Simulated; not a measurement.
# LaCu3B2, PBE: a self-consistent calculation at fixed positions

Program: an electronic-structure code (development build), plane waves with its own PAW datasets. The cell is a known structure type with other elements put in, then strained and with its atoms displaced. It was generated, and needn't be a real material.

## Input

Lengths are in Å, energies in eV and positions fractional. Keys for the starting density, mixing and convergence are left out.

```yaml
crystal:
  lattice:
    - [5.622924, 0.00426, 0.006554]
    - [-2.807773, 4.860668, -0.008596]
    - [0.003684, -0.003452, 3.149159]
  atoms:
    - { symbol: La, position: [0.001766, 0.004396, 0.008854] }
    - { symbol: Cu, position: [0.499976, 0.002675, 0.496387] }
    - { symbol: Cu, position: [0.498835, 0.49327, 0.488582] }
    - { symbol: Cu, position: [0.993946, 0.500389, 0.510105] }
    - { symbol: B, position: [0.333434, 0.665029, 0.008232] }
    - { symbol: B, position: [0.676553, 0.332037, 0.984865] }
kpoints:
  mp_grid: { grid: [4, 4, 6], shift: [0.0, 0.0, 0.0] }
magnetization:
  spin_polarized: false
scf:
  occupations: { method: fermi_dirac }
  lower_state_search: "off"
hamiltonian:
  pseudopotentials: { kind: paw }
  xc: pbe
basis:
  ecutwfc: 420
```

## Result

- Free energy: -26436.3904 eV per cell, -4406.0651 eV per atom (its zero depends on the PAW datasets)
- Energy extrapolated to zero smearing: -26436.3342 eV per cell
- Valence electrons: 74
- k-points at the start of the run: 52
- Spin: not polarised

Electrons near each atom are the smooth valence density's integral over a sphere (radii in Å: La 1.40, Cu 1.40, B 1.15). The spheres may overlap, only waves up to 11 Å⁻¹ are summed, and the values aren't ionic charges.

| Atom | Electrons |
|---|---|
| La 1 | 8.33 |
| Cu 2 | 18.65 |
| Cu 3 | 18.63 |
| Cu 4 | 18.68 |
| B 5 | 2.59 |
| B 6 | 2.63 |

Long-wave Fourier components of the smooth valence density, as its integral over the cell times exp(-iG·r), in electrons:

| h k l | d, Å | Re | Im |
|---|---|---|---|
| 1 0 0 | 4.871 | -11.9 | 0.51 |
| 1 -1 0 | 4.865 | -12.1 | -1.36 |
| 0 1 0 | 4.863 | -12.0 | -1.19 |
| 0 0 1 | 3.149 | -37.3 | -0.63 |
| 2 -1 0 | 2.812 | -8.24 | -0.64 |
| 1 1 0 | 2.810 | -8.28 | 0.24 |
| 1 -2 0 | 2.807 | -8.26 | 1.25 |
| 1 -1 1 | 2.647 | 15.8 | -0.39 |
| 0 1 -1 | 2.646 | 15.5 | 1.07 |
| 1 0 1 | 2.646 | 15.6 | 1.56 |
| 1 0 -1 | 2.643 | 15.9 | -2.39 |
| 0 1 1 | 2.641 | 15.7 | 0.28 |
| 1 -1 -1 | 2.640 | 15.5 | 3.10 |
| 2 0 0 | 2.436 | 40.6 | 1.19 |

This state isn't known to be the ground state.
